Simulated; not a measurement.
# CoO2H2, a composed functional: a self-consistent calculation at fixed positions

Program: an electronic-structure code (development build), plane waves with its own PAW datasets. The cell matches entry 1548810 of the Crystallography Open Database, at 1.008 times its volume per atom.

## Input

Lengths are in Å, energies in eV and positions fractional. Keys for the starting density, mixing and convergence are left out.

```yaml
crystal:
  lattice:
    - [3.19455244, 0.0, 0.0]
    - [-1.59727622, 2.76656663, 0.0]
    - [0.0, 0.0, 4.66549042]
  atoms:
    - { symbol: Co, position: [0.0, 0.0, 0.0], spin: 3.0 }
    - { symbol: O, position: [0.3333, 0.6667, 0.2246] }
    - { symbol: O, position: [0.6667, 0.3333, 0.7754] }
    - { symbol: H, position: [0.3333, 0.6667, 0.429] }
    - { symbol: H, position: [0.6667, 0.3333, 0.571] }
kpoints:
  mp_grid: { grid: [6, 6, 4], shift: [0, 0, 0] }
magnetization:
  spin_polarized: true
scf:
  occupations: { method: fermi_dirac }
hamiltonian:
  pseudopotentials: { kind: paw }
  xc:
    exchange: pbe
    correlation: pbe
    exx: { coeff: 0.447, omega: 0.186 }
basis:
  ecutwfc: 420
```

## Result

- Free energy: -6291.6154 eV per cell, -1258.3231 eV per atom (its zero depends on the PAW datasets)
- Energy extrapolated to zero smearing: -6291.6154 eV per cell
- Valence electrons: 31
- k-points at the start of the run: 47
- Spin: collinear
- Total spin moment of the cell: about 3.0 μB

Electrons near each atom are the smooth valence density's integral over a sphere (radii in Å: Co 1.39, O 0.95, H 0.66). The spheres may overlap, only waves up to 11 Å⁻¹ are summed, and the values aren't ionic charges. The spin moments are the program's own, from other spheres that don't overlap.

| Atom | Electrons | Spin moment, μB |
|---|---|---|
| Co 1 | 16.27 | 2.72 |
| O 2 | 5.95 | 0.04 |
| O 3 | 5.95 | 0.04 |
| H 4 | 1.10 | 0.00 |
| H 5 | 1.10 | 0.00 |

Long-wave Fourier components of the smooth valence density, as its integral over the cell times exp(-iG·r), in electrons:

| h k l | d, Å | Re | Im |
|---|---|---|---|
| 0 0 1 | 4.665 | 15.0 | 0.00 |
| 0 1 0 | 2.767 | 7.19 | 0.00 |
| 1 0 0 | 2.767 | 7.19 | 0.00 |
| 1 -1 0 | 2.767 | 7.21 | 0.00 |
| 0 1 1 | 2.380 | 17.5 | 0.00 |
| 0 1 -1 | 2.380 | 3.92 | 0.00 |
| 1 0 1 | 2.380 | 3.92 | 0.00 |
| 1 0 -1 | 2.380 | 17.5 | 0.00 |
| 1 -1 1 | 2.380 | 17.5 | 0.00 |
| 1 -1 -1 | 2.380 | 3.98 | 0.00 |
| 0 0 2 | 2.333 | 4.07 | 0.00 |
| 0 1 2 | 1.783 | 12.0 | 0.00 |
| 0 1 -2 | 1.783 | 9.98 | 0.00 |
| 1 0 2 | 1.783 | 9.98 | 0.00 |

This state isn't known to be the ground state.
